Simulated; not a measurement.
# FeIS2, a composed functional: a self-consistent calculation at fixed positions

Program: an electronic-structure code (development build), plane waves with its own PAW datasets. The cell is a known structure type with other elements put in, at an estimated volume. It was generated, and needn't be a real material.

## Input

Lengths are in Å, energies in eV and positions fractional. Keys for the starting density, mixing and convergence are left out.

```yaml
crystal:
  lattice:
    - [1.880322, 3.256811, 0.0]
    - [-1.880322, 3.256811, 0.0]
    - [-1.880322, 1.0856, 7.436731]
  atoms:
    - { symbol: Fe, position: [0.0, 0.0, 0.0], spin: 4.0 }
    - { symbol: I, position: [0.5, 0.0, 0.5] }
    - { symbol: S, position: [0.274, 0.452, 0.822] }
    - { symbol: S, position: [0.726, 0.548, 0.178] }
kpoints:
  mp_grid: { grid: [3, 4, 1], shift: [0, 0, 0] }
magnetization:
  spin_polarized: true
scf:
  occupations: { method: fermi_dirac }
hamiltonian:
  pseudopotentials: { kind: paw }
  xc: { exchange: pbe, correlation: pbe, exx: { coeff: 0.153 } }
basis:
  ecutwfc: 420
```

## Result

The hybrid ran on the mesh above. Its free energy and density were then corrected to a 6×6×3 mesh, by adding the change that a PBE run showed between the two meshes.

- Free energy: -13798.9454 eV per cell, -3449.7363 eV per atom (its zero depends on the PAW datasets)
- Valence electrons: 45
- Spin: collinear
- Total spin moment of the cell: about 3.4 μB

Electrons near each atom are the smooth valence density's integral over a sphere (radii in Å: Fe 1.40, I 1.40, S 1.32). The spheres may overlap, only waves up to 11 Å⁻¹ are summed, and the values aren't ionic charges. The spin moments are the program's own, from other spheres that don't overlap.

| Atom | Electrons | Spin moment, μB |
|---|---|---|
| Fe 1 | 15.01 | 3.75 |
| I 2 | 14.88 | -0.56 |
| S 3 | 5.17 | 0.03 |
| S 4 | 5.17 | 0.03 |

Long-wave Fourier components of the smooth valence density, as its integral over the cell times exp(-iG·r), in electrons:

| h k l | d, Å | Re | Im |
|---|---|---|---|
| 0 0 1 | 7.437 | 4.05 | 0.00 |
| 0 0 2 | 3.718 | 20.0 | 0.00 |
| 1 0 0 | 3.223 | 0.10 | 0.00 |
| 1 1 0 | 3.223 | 0.09 | 0.00 |
| 0 1 1 | 3.223 | 0.11 | 0.00 |
| 0 1 0 | 3.126 | 16.6 | 0.00 |
| 1 0 -1 | 3.126 | 16.6 | 0.00 |
| 1 1 1 | 3.126 | 16.6 | 0.00 |
| 1 0 1 | 2.812 | 24.0 | 0.00 |
| 1 1 -1 | 2.812 | 24.0 | 0.00 |
| 0 1 2 | 2.812 | 24.0 | 0.00 |
| 0 1 -1 | 2.631 | -1.29 | 0.00 |
| 1 0 -2 | 2.631 | -1.28 | 0.00 |
| 1 1 2 | 2.631 | -1.29 | 0.00 |

This state isn't known to be the ground state.
